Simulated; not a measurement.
# TePt3P6, PBEsol: a self-consistent calculation at fixed positions

Program: an electronic-structure code (development build), plane waves with its own PAW datasets. The cell is a known structure type with other elements put in, at an estimated volume. It was generated, and needn't be a real material.

## Input

Lengths are in Å, energies in eV and positions fractional. Keys for the starting density, mixing and convergence are left out.

```yaml
crystal:
  lattice:
    - [3.095487, 5.361537, 0.0]
    - [-3.095487, 5.361537, 0.0]
    - [-3.095487, 1.787175, 5.561177]
  atoms:
    - { symbol: Te, position: [0.70847, 0.58306, 0.12551] }
    - { symbol: Pt, position: [0.50655, 0.9869, 0.51975] }
    - { symbol: Pt, position: [0.2144, 0.5712, 0.6432] }
    - { symbol: Pt, position: [0.01272, 0.97456, 0.03806] }
    - { symbol: P, position: [0.9143, 0.4711, 0.8535] }
    - { symbol: P, position: [0.6146, 0.0608, 0.8535] }
    - { symbol: P, position: [0.3246, 0.7611, 0.8535] }
    - { symbol: P, position: [0.4383, 0.7511, 0.3359] }
    - { symbol: P, position: [0.8106, 0.1024, 0.3359] }
    - { symbol: P, position: [0.087, 0.4747, 0.3359] }
kpoints:
  mp_grid: { grid: [4, 4, 3], shift: [0.0, 0.0, 0.5] }
magnetization:
  spin_polarized: false
scf:
  occupations: { method: gaussian, width: 0.2534 }
  lower_state_search: "off"
hamiltonian:
  pseudopotentials: { kind: paw }
  xc: pbesol
total_charge: 1
basis:
  ecutwfc: 420
```

## Result

- Free energy: -48502.8647 eV per cell, -4850.2865 eV per atom (its zero depends on the PAW datasets)
- Energy extrapolated to zero smearing: -48502.7835 eV per cell
- Valence electrons: 99
- k-points at the start of the run: 26
- Spin: not polarised

Electrons near each atom are the smooth valence density's integral over a sphere (radii in Å: Te 1.40, Pt 1.40, P 1.39). The spheres may overlap, only waves up to 11 Å⁻¹ are summed, and the values aren't ionic charges.

| Atom | Electrons |
|---|---|
| Te 1 | 14.81 |
| Pt 2 | 16.96 |
| Pt 3 | 16.95 |
| Pt 4 | 17.05 |
| P 5 | 4.58 |
| P 6 | 4.58 |
| P 7 | 4.58 |
| P 8 | 4.57 |
| P 9 | 4.57 |
| P 10 | 4.57 |

Long-wave Fourier components of the smooth valence density, as its integral over the cell times exp(-iG·r), in electrons:

| h k l | d, Å | Re | Im |
|---|---|---|---|
| 0 0 1 | 5.561 | 0.51 | 0.23 |
| 0 1 1 | 5.104 | -0.21 | -1.65 |
| 1 0 0 | 5.104 | -0.22 | -1.67 |
| 1 1 0 | 5.104 | -0.22 | 1.67 |
| 0 1 0 | 4.510 | 4.29 | 17.7 |
| 1 0 -1 | 4.510 | 4.29 | 17.7 |
| 1 1 1 | 4.510 | 4.29 | -17.7 |
| 1 1 -1 | 3.292 | 33.7 | -11.4 |
| 0 1 2 | 3.292 | 33.8 | 11.4 |
| 1 0 1 | 3.292 | 33.7 | 11.4 |
| 1 -1 -1 | 3.095 | 37.7 | -0.18 |
| 1 2 1 | 3.095 | 37.7 | -0.19 |
| 2 1 0 | 3.095 | 37.7 | 0.19 |
| 0 1 -1 | 2.833 | 0.43 | 3.96 |

This state isn't known to be the ground state.
